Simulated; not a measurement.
# Se4Cu2O10, r2SCAN: a self-consistent calculation at fixed positions

Program: an electronic-structure code (development build), plane waves with its own PAW datasets. The cell is a slab in vacuum. It was generated, and needn't be a real material.

## Input

Lengths are in Å, energies in eV and positions fractional. Keys for the starting density, mixing and convergence are left out.

```yaml
crystal:
  lattice:
    - [7.844183, 0.0, 0.0]
    - [2.236521, -6.129237, 0.0]
    - [0.0, 0.0, 22.38991404]
  atoms:
    - { symbol: Se, position: [0.250693, 0.042714, 0.5496003] }
    - { symbol: Se, position: [0.376935, 0.560645, 0.49478965] }
    - { symbol: Se, position: [0.860635, 0.61163, 0.46821372] }
    - { symbol: Se, position: [0.729323, 0.085971, 0.52684586] }
    - { symbol: Cu, position: [0.505175, 0.980304, 0.40919074] }
    - { symbol: Cu, position: [0.005238, 0.991129, 0.4125057] }
    - { symbol: O, position: [0.283383, 0.877636, 0.48272584] }
    - { symbol: O, position: [0.808375, 0.806774, 0.53396663] }
    - { symbol: O, position: [0.430237, 0.948087, 0.58949164] }
    - { symbol: O, position: [0.219024, 0.538035, 0.53991357] }
    - { symbol: O, position: [0.663648, 0.70196, 0.42959098] }
    - { symbol: O, position: [0.873957, 0.136689, 0.4808847] }
    - { symbol: O, position: [0.098255, 0.962051, 0.59080926] }
    - { symbol: O, position: [0.545131, 0.524832, 0.53911816] }
    - { symbol: O, position: [0.994479, 0.695305, 0.43243602] }
    - { symbol: O, position: [0.549766, 0.111189, 0.47995662] }
kpoints:
  mp_grid: { grid: [3, 3, 1], shift: [0.0, 0.0, 0.0] }
magnetization:
  spin_polarized: false
scf:
  occupations: { method: fermi_dirac }
hamiltonian:
  pseudopotentials: { kind: paw }
  xc: r2scan
basis:
  ecutwfc: 500
efield:
  axis: 3
  dipole_correction: true
```

## Result

- Free energy: -40838.3277 eV per cell, -2552.3955 eV per atom (its zero depends on the PAW datasets)
- Energy extrapolated to zero smearing: -40838.1853 eV per cell
- Valence electrons: 162
- k-points at the start of the run: 5
- Spin: not polarised

Electrons near each atom are the smooth valence density's integral over a sphere (radii in Å: Se 1.40, Cu 1.40, O 0.95). The spheres may overlap, only waves up to 11 Å⁻¹ are summed, and the values aren't ionic charges.

| Atom | Electrons |
|---|---|
| Se 1 | 16.69 |
| Se 2 | 16.77 |
| Se 3 | 16.83 |
| Se 4 | 16.74 |
| Cu 5 | 18.56 |
| Cu 6 | 18.35 |
| O 7 | 5.70 |
| O 8 | 5.78 |
| O 9 | 5.74 |
| O 10 | 5.70 |
| O 11 | 5.79 |
| O 12 | 5.84 |
| O 13 | 5.56 |
| O 14 | 5.79 |
| O 15 | 5.94 |
| O 16 | 5.78 |

Long-wave Fourier components of the smooth valence density, as its integral over the cell times exp(-iG·r), in electrons:

| h k l | d, Å | Re | Im |
|---|---|---|---|
| 0 0 1 | 22.390 | -150 | -12.5 |
| 0 0 2 | 11.195 | 118 | 20.4 |
| 0 0 3 | 7.463 | -75.1 | -21.0 |
| 1 0 0 | 7.369 | -5.84 | 1.92 |
| 1 0 1 | 7.000 | 15.1 | -5.71 |
| 1 0 -1 | 7.000 | -3.50 | 0.61 |
| 1 0 2 | 6.155 | -22.1 | 10.3 |
| 1 0 -2 | 6.155 | 10.5 | -1.96 |
| 0 1 0 | 6.129 | 46.6 | 24.0 |
| 0 1 1 | 5.912 | -32.8 | -27.9 |
| 0 1 -1 | 5.912 | -46.0 | -15.7 |
| 1 1 0 | 5.787 | 3.20 | 2.78 |
| 1 1 1 | 5.603 | -0.91 | 1.11 |
| 1 1 -1 | 5.603 | -7.00 | -9.32 |

This state isn't known to be the ground state.
